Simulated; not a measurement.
# Ir4Gd2, a composed functional: a self-consistent calculation at fixed positions

Program: an electronic-structure code (development build), plane waves with its own PAW datasets. The cell is a crystal's, with a point defect. It was generated, and needn't be a real material.

## Input

Lengths are in Å, energies in eV and positions fractional. Keys for the starting density, mixing and convergence are left out.

```yaml
crystal:
  lattice:
    - [0.020468, 3.832055, 3.813366]
    - [3.857924, 0.030986, 3.802848]
    - [3.883342, 3.846956, 0.005567]
  atoms:
    - { symbol: Ir, position: [0.005639, 0.991186, 0.013854] }
    - { symbol: Gd, position: [0.240439, 0.250316, 0.247991] }
    - { symbol: Ir, position: [0.627663, 0.631049, 0.617425] }
    - { symbol: Ir, position: [0.118176, 0.636441, 0.618113] }
    - { symbol: Gd, position: [0.629539, 0.630159, 0.1275] }
    - { symbol: Ir, position: [0.614782, 0.14661, 0.612727] }
kpoints:
  mp_grid: { grid: [4, 4, 4], shift: [0.0, 0.0, 0.5] }
magnetization:
  spin_polarized: false
scf:
  occupations: { method: fermi_dirac }
  lower_state_search: "off"
hamiltonian:
  pseudopotentials: { kind: paw }
  xc: { exchange: rpw86, correlation: none }
basis:
  ecutwfc: 420
```

## Result

- Free energy: -66112.5947 eV per cell, -11018.7658 eV per atom (its zero depends on the PAW datasets)
- Energy extrapolated to zero smearing: -66112.2557 eV per cell
- Valence electrons: 104
- k-points at the start of the run: 32
- Spin: not polarised

Electrons near each atom are the smooth valence density's integral over a sphere (radii in Å: Ir 1.40, Gd 1.40). The spheres may overlap, only waves up to 11 Å⁻¹ are summed, and the values aren't ionic charges.

| Atom | Electrons |
|---|---|
| Ir 1 | 15.65 |
| Gd 2 | 15.92 |
| Ir 3 | 16.03 |
| Ir 4 | 16.05 |
| Gd 5 | 16.38 |
| Ir 6 | 16.07 |

Long-wave Fourier components of the smooth valence density, as its integral over the cell times exp(-iG·r), in electrons:

| h k l | d, Å | Re | Im |
|---|---|---|---|
| 1 1 1 | 4.444 | -7.26 | -5.73 |
| 0 0 1 | 4.435 | -6.61 | 1.69 |
| 1 0 0 | 4.413 | -4.71 | 5.10 |
| 0 1 0 | 4.396 | -5.79 | 6.17 |
| 0 1 1 | 3.860 | 0.68 | -0.04 |
| 1 0 1 | 3.824 | 1.14 | -1.83 |
| 1 1 0 | 3.805 | -0.59 | -1.00 |
| 1 1 2 | 2.733 | 17.8 | 1.15 |
| 1 0 -1 | 2.712 | 17.8 | 0.39 |
| 1 2 1 | 2.708 | 19.0 | 0.58 |
| 2 1 1 | 2.703 | 18.8 | -0.35 |
| 1 -1 0 | 2.700 | 19.1 | -2.80 |
| 0 1 -1 | 2.692 | 17.7 | 1.44 |
| 1 2 2 | 2.330 | 17.9 | -20.6 |

This state isn't known to be the ground state.
